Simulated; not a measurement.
# Ca2O6Mn2, a composed functional: a self-consistent calculation at fixed positions

Program: an electronic-structure code (development build), plane waves with its own PAW datasets. The cell is a known structure type with other elements put in, at an estimated volume. It was generated, and needn't be a real material.

## Input

Lengths are in Å, energies in eV and positions fractional. Keys for the starting density, mixing and convergence are left out.

```yaml
crystal:
  lattice:
    - [0.0, 3.76699717, 3.76699717]
    - [3.76699717, 0.0, 3.76699717]
    - [3.76699717, 3.76699717, 0.0]
  atoms:
    - { symbol: Ca, position: [0.0, 0.0, 0.0] }
    - { symbol: O, position: [0.0, 0.0, 0.5] }
    - { symbol: O, position: [0.5, 0.5, 0.0] }
    - { symbol: O, position: [0.5, 0.0, 0.0] }
    - { symbol: O, position: [0.0, 0.5, 0.5] }
    - { symbol: O, position: [0.5, 0.0, 0.5] }
    - { symbol: O, position: [0.0, 0.5, 0.0] }
    - { symbol: Ca, position: [0.5, 0.5, 0.5] }
    - { symbol: Mn, position: [0.25, 0.25, 0.25] }
    - { symbol: Mn, position: [0.75, 0.75, 0.75] }
kpoints:
  mp_grid: { grid: [4, 4, 4], shift: [0.0, 0.0, 0.0] }
magnetization:
  spin_polarized: false
scf:
  occupations: { method: fermi_dirac, width: 0.059 }
  lower_state_search: "off"
hamiltonian:
  pseudopotentials: { kind: paw }
  xc:
    exchange: { pbe: { weight: 1.0, kappa: 0.529, mu: 0.2404 } }
    correlation: { pbe: { weight: 1.0, beta: 0.0796 } }
basis:
  ecutwfc: 420
```

## Result

- Free energy: -14834.7865 eV per cell, -1483.4786 eV per atom (its zero depends on the PAW datasets)
- Energy extrapolated to zero smearing: -14834.7094 eV per cell
- Valence electrons: 86
- k-points at the start of the run: 8
- Spin: not polarised

Electrons near each atom are the smooth valence density's integral over a sphere (radii in Å: Ca 1.40, O 0.95, Mn 1.40). The spheres may overlap, only waves up to 11 Å⁻¹ are summed, and the values aren't ionic charges.

| Atom | Electrons |
|---|---|
| Ca 1 | 8.40 |
| O 2 | 5.70 |
| O 3 | 5.70 |
| O 4 | 5.70 |
| O 5 | 5.70 |
| O 6 | 5.70 |
| O 7 | 5.70 |
| Ca 8 | 8.40 |
| Mn 9 | 16.10 |
| Mn 10 | 16.10 |

Long-wave Fourier components of the smooth valence density, as its integral over the cell times exp(-iG·r), in electrons:

| h k l | d, Å | Re | Im |
|---|---|---|---|
| 0 1 1 | 3.767 | -19.8 | 0.00 |
| 1 0 1 | 3.767 | -19.8 | 0.00 |
| 1 1 0 | 3.767 | -19.8 | 0.00 |
| 0 1 -1 | 2.664 | 20.7 | 0.00 |
| 1 0 -1 | 2.664 | 20.7 | 0.00 |
| 1 1 2 | 2.664 | 20.7 | 0.00 |
| 1 2 1 | 2.664 | 20.7 | 0.00 |
| 1 -1 0 | 2.664 | 20.7 | 0.00 |
| 2 1 1 | 2.664 | 20.7 | 0.00 |
| 0 0 2 | 2.175 | 12.1 | 0.00 |
| 0 2 0 | 2.175 | 12.1 | 0.00 |
| 2 0 0 | 2.175 | 12.1 | 0.00 |
| 2 2 2 | 2.175 | 12.1 | 0.00 |
| 0 2 2 | 1.883 | 36.9 | 0.00 |

This state isn't known to be the ground state.
